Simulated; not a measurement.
# Zn2Ge2O6, BLYP: a self-consistent calculation at fixed positions

Program: an electronic-structure code (development build), plane waves with its own PAW datasets. The cell is a known structure type with other elements put in, at an estimated volume. It was generated, and needn't be a real material.

## Input

Lengths are in Å, energies in eV and positions fractional. Keys for the starting density, mixing and convergence are left out.

```yaml
crystal:
  lattice:
    - [5.105538, 0.0, 0.0]
    - [-2.552769, 4.421534, 0.0]
    - [-2.552769, 1.473845, 5.495663]
  atoms:
    - { symbol: Zn, position: [0.0, 0.0, 0.0] }
    - { symbol: Zn, position: [0.5, 0.5, 0.5] }
    - { symbol: Ge, position: [0.25, 0.75, 0.75] }
    - { symbol: Ge, position: [0.75, 0.25, 0.25] }
    - { symbol: O, position: [0.5264, 0.75, 0.75] }
    - { symbol: O, position: [0.25, 0.0264, 0.75] }
    - { symbol: O, position: [0.9736, 0.4736, 0.75] }
    - { symbol: O, position: [0.4736, 0.25, 0.25] }
    - { symbol: O, position: [0.75, 0.9736, 0.25] }
    - { symbol: O, position: [0.0264, 0.5264, 0.25] }
kpoints:
  mp_grid: { grid: [4, 4, 4], shift: [0.0, 0.0, 0.0] }
magnetization:
  spin_polarized: false
scf:
  occupations: { method: fermi_dirac, width: 0.1255 }
  lower_state_search: "off"
hamiltonian:
  pseudopotentials: { kind: paw }
  xc: blyp
basis:
  ecutwfc: 420
```

## Result

- Free energy: -18663.8172 eV per cell, -1866.3817 eV per atom (its zero depends on the PAW datasets)
- Energy extrapolated to zero smearing: -18663.8172 eV per cell
- Valence electrons: 88
- k-points at the start of the run: 13
- Spin: not polarised

Electrons near each atom are the smooth valence density's integral over a sphere (radii in Å: Zn 1.40, Ge 1.40, O 0.95). The spheres may overlap, only waves up to 11 Å⁻¹ are summed, and the values aren't ionic charges.

| Atom | Electrons |
|---|---|
| Zn 1 | 10.81 |
| Zn 2 | 10.81 |
| Ge 3 | 19.24 |
| Ge 4 | 19.24 |
| O 5 | 6.15 |
| O 6 | 6.15 |
| O 7 | 6.15 |
| O 8 | 6.15 |
| O 9 | 6.15 |
| O 10 | 6.15 |

Long-wave Fourier components of the smooth valence density, as its integral over the cell times exp(-iG·r), in electrons:

| h k l | d, Å | Re | Im |
|---|---|---|---|
| 0 1 1 | 3.896 | -9.58 | 0.00 |
| 1 0 -1 | 3.896 | -9.58 | 0.00 |
| 1 -1 0 | 3.896 | -9.58 | 0.00 |
| 0 1 -1 | 3.015 | 41.9 | 0.00 |
| 1 0 1 | 3.015 | 41.9 | 0.00 |
| 1 -1 -2 | 3.015 | 41.9 | 0.00 |
| 0 0 2 | 2.748 | -28.4 | 0.00 |
| 1 1 0 | 2.553 | 22.2 | 0.00 |
| 1 -2 -1 | 2.553 | 22.2 | 0.00 |
| 2 -1 -1 | 2.553 | 22.2 | 0.00 |
| 1 1 -1 | 2.315 | -17.0 | 0.00 |
| 1 -2 0 | 2.315 | 17.0 | 0.00 |
| 1 -2 -2 | 2.315 | -17.0 | 0.00 |
| 1 1 1 | 2.315 | 17.0 | 0.00 |

This state isn't known to be the ground state.
